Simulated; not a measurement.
# Sb2Te4Sn, a composed functional: a self-consistent calculation at fixed positions

Program: an electronic-structure code (development build), plane waves with its own PAW datasets. The cell is disordered. It was generated, and needn't be a real material.

## Input

Lengths are in Å, energies in eV and positions fractional. Keys for the starting density, mixing and convergence are left out.

```yaml
crystal:
  lattice:
    - [6.130054, 0.287772, -0.173089]
    - [-0.139047, 6.51948, 0.32459]
    - [-0.633825, -0.408491, 5.776468]
  atoms:
    - { symbol: Sb, position: [0.018416, 0.112203, 0.464412] }
    - { symbol: Sb, position: [0.63818, 0.867398, 0.744182] }
    - { symbol: Te, position: [0.149464, 0.73744, 0.816746] }
    - { symbol: Te, position: [0.938865, 0.312568, 0.958774] }
    - { symbol: Sn, position: [0.4204, 0.114677, 0.150142] }
    - { symbol: Te, position: [0.45519, 0.362811, 0.667515] }
    - { symbol: Te, position: [0.548725, 0.597991, 0.20747] }
kpoints:
  mp_grid: { grid: [3, 3, 3], shift: [0.5, 0.0, 0.0] }
magnetization:
  spin_polarized: false
scf:
  occupations: { method: fermi_dirac }
  lower_state_search: "off"
hamiltonian:
  pseudopotentials: { kind: paw }
  xc: { exchange: r2scan, correlation: pbesol }
basis:
  ecutwfc: 500
```

## Result

- Free energy: -47078.8667 eV per cell, -6725.5524 eV per atom (its zero depends on the PAW datasets)
- Energy extrapolated to zero smearing: -47078.7821 eV per cell
- Valence electrons: 108
- k-points at the start of the run: 14
- Spin: not polarised

Electrons near each atom are the smooth valence density's integral over a sphere (radii in Å: Sb 1.40, Te 1.40, Sn 1.40). The spheres may overlap, only waves up to 11 Å⁻¹ are summed, and the values aren't ionic charges.

| Atom | Electrons |
|---|---|
| Sb 1 | 12.86 |
| Sb 2 | 12.83 |
| Te 3 | 13.97 |
| Te 4 | 13.97 |
| Sn 5 | 11.98 |
| Te 6 | 13.95 |
| Te 7 | 13.97 |

Long-wave Fourier components of the smooth valence density, as its integral over the cell times exp(-iG·r), in electrons:

| h k l | d, Å | Re | Im |
|---|---|---|---|
| 0 1 0 | 6.526 | 0.82 | -8.27 |
| 1 0 0 | 6.077 | -11.3 | -3.01 |
| 0 0 1 | 5.768 | 9.54 | 14.8 |
| 1 0 -1 | 4.509 | -0.87 | -7.10 |
| 1 1 0 | 4.497 | 7.73 | -8.53 |
| 1 -1 0 | 4.400 | 10.1 | 6.97 |
| 0 1 -1 | 4.355 | 1.27 | 3.22 |
| 0 1 1 | 4.290 | -16.3 | 3.28 |
| 1 0 1 | 3.919 | 1.57 | 8.61 |
| 1 1 -1 | 3.760 | 12.3 | -7.26 |
| 1 -1 -1 | 3.662 | -18.7 | 8.48 |
| 1 1 1 | 3.366 | -28.3 | -5.30 |
| 1 -1 1 | 3.354 | -25.8 | -11.8 |
| 0 2 0 | 3.263 | -13.5 | -2.60 |

This state isn't known to be the ground state.
